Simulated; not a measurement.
# O, PBE: a self-consistent calculation at fixed positions

Program: an electronic-structure code (development build), plane waves with its own PAW datasets. The system is an isolated atom, molecule or cluster in a periodic box.

## Input

Lengths are in Å, energies in eV and positions fractional. Keys for the starting density, mixing and convergence are left out.

```yaml
crystal:
  lattice:
    - [7.875126, 0.0, 0.0]
    - [0.0, 8.232004, 0.0]
    - [0.0, 0.0, 7.331453]
  atoms:
    - { symbol: O, position: [0.221796, 0.1399, 0.699033] }
kpoints:
  mp_grid: { grid: [1, 1, 1], shift: [0.0, 0.0, 0.0] }
magnetization:
  spin_polarized: false
scf:
  occupations: { method: fermi_dirac }
  lower_state_search: "off"
hamiltonian:
  pseudopotentials: { kind: paw }
  xc: pbe
basis:
  ecutwfc: 420
```

## Result

- Free energy: -560.3382 eV per cell, -560.3382 eV per atom (its zero depends on the PAW datasets)
- Energy extrapolated to zero smearing: -560.1472 eV per cell
- Valence electrons: 6
- k-points at the start of the run: 1
- Spin: not polarised

Electrons near each atom are the smooth valence density's integral over a sphere (radii in Å: O 0.95). The spheres may overlap, only waves up to 11 Å⁻¹ are summed, and the values aren't ionic charges.

| Atom | Electrons |
|---|---|
| O 1 | 5.00 |

Long-wave Fourier components of the smooth valence density, as its integral over the cell times exp(-iG·r), in electrons:

| h k l | d, Å | Re | Im |
|---|---|---|---|
| 0 1 0 | 8.232 | 3.63 | -4.38 |
| 1 0 0 | 7.875 | 1.00 | -5.58 |
| 0 0 1 | 7.332 | -1.77 | 5.33 |
| 1 1 0 | 5.691 | -3.48 | -4.11 |
| 1 -1 0 | 5.691 | 4.69 | -2.65 |
| 0 1 1 | 5.475 | 2.83 | 4.53 |
| 0 1 -1 | 5.475 | -4.98 | -1.94 |
| 1 0 1 | 5.366 | 4.67 | 2.54 |
| 1 0 -1 | 5.366 | -5.26 | 0.76 |
| 1 1 1 | 4.495 | 4.70 | -1.88 |
| 1 1 -1 | 4.495 | -2.64 | 4.32 |
| 1 -1 1 | 4.495 | 0.98 | 4.97 |
| 1 -1 -1 | 4.495 | -3.75 | -3.40 |
| 0 2 0 | 4.116 | -0.91 | -4.82 |

This state isn't known to be the ground state.
